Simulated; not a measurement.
# AgSb, r2SCAN: a self-consistent calculation at fixed positions

Program: an electronic-structure code (development build), plane waves with its own PAW datasets. The cell is a known structure type with other elements put in, then strained and with its atoms displaced. It was generated, and needn't be a real material.

## Input

Lengths are in Å, energies in eV and positions fractional. Keys for the starting density, mixing and convergence are left out.

```yaml
crystal:
  lattice:
    - [3.621664, -5.7e-05, -0.019229]
    - [-5.7e-05, 3.605401, -0.025512]
    - [-0.019229, -0.025512, 3.655926]
  atoms:
    - { symbol: Ag, position: [0.015298, 0.046177, 0.039275] }
    - { symbol: Sb, position: [0.466619, 0.495904, 0.527279] }
kpoints:
  mp_grid: { grid: [5, 5, 5], shift: [0.0, 0.0, 0.0] }
magnetization:
  spin_polarized: false
scf:
  occupations: { method: fermi_dirac, width: 0.0109 }
  lower_state_search: "off"
hamiltonian:
  pseudopotentials: { kind: paw }
  xc: r2scan
basis:
  ecutwfc: 500
```

## Result

- Free energy: -14102.4757 eV per cell, -7051.2378 eV per atom (its zero depends on the PAW datasets)
- Energy extrapolated to zero smearing: -14102.4754 eV per cell
- Valence electrons: 34
- k-points at the start of the run: 63
- Spin: not polarised

Electrons near each atom are the smooth valence density's integral over a sphere (radii in Å: Ag 1.40, Sb 1.40). The spheres may overlap, only waves up to 11 Å⁻¹ are summed, and the values aren't ionic charges.

| Atom | Electrons |
|---|---|
| Ag 1 | 17.95 |
| Sb 2 | 12.97 |

Long-wave Fourier components of the smooth valence density, as its integral over the cell times exp(-iG·r), in electrons:

| h k l | d, Å | Re | Im |
|---|---|---|---|
| 0 0 1 | 3.655 | 3.75 | -1.75 |
| 1 0 0 | 3.622 | 4.19 | -3.50 |
| 0 1 0 | 3.605 | 3.43 | -4.33 |
| 1 0 -1 | 2.586 | 18.2 | 4.54 |
| 0 1 -1 | 2.585 | 18.8 | 1.01 |
| 1 0 1 | 2.559 | 18.1 | -3.46 |
| 1 -1 0 | 2.555 | 18.4 | 3.53 |
| 1 1 0 | 2.555 | 17.7 | -2.43 |
| 0 1 1 | 2.549 | 17.0 | -6.78 |
| 1 1 -1 | 2.111 | 3.19 | -3.71 |
| 1 -1 1 | 2.097 | 2.74 | -0.55 |
| 1 -1 -1 | 2.092 | 2.27 | 1.65 |
| 1 1 1 | 2.077 | 1.01 | -5.60 |
| 0 0 2 | 1.828 | 11.4 | -5.25 |

This state isn't known to be the ground state.
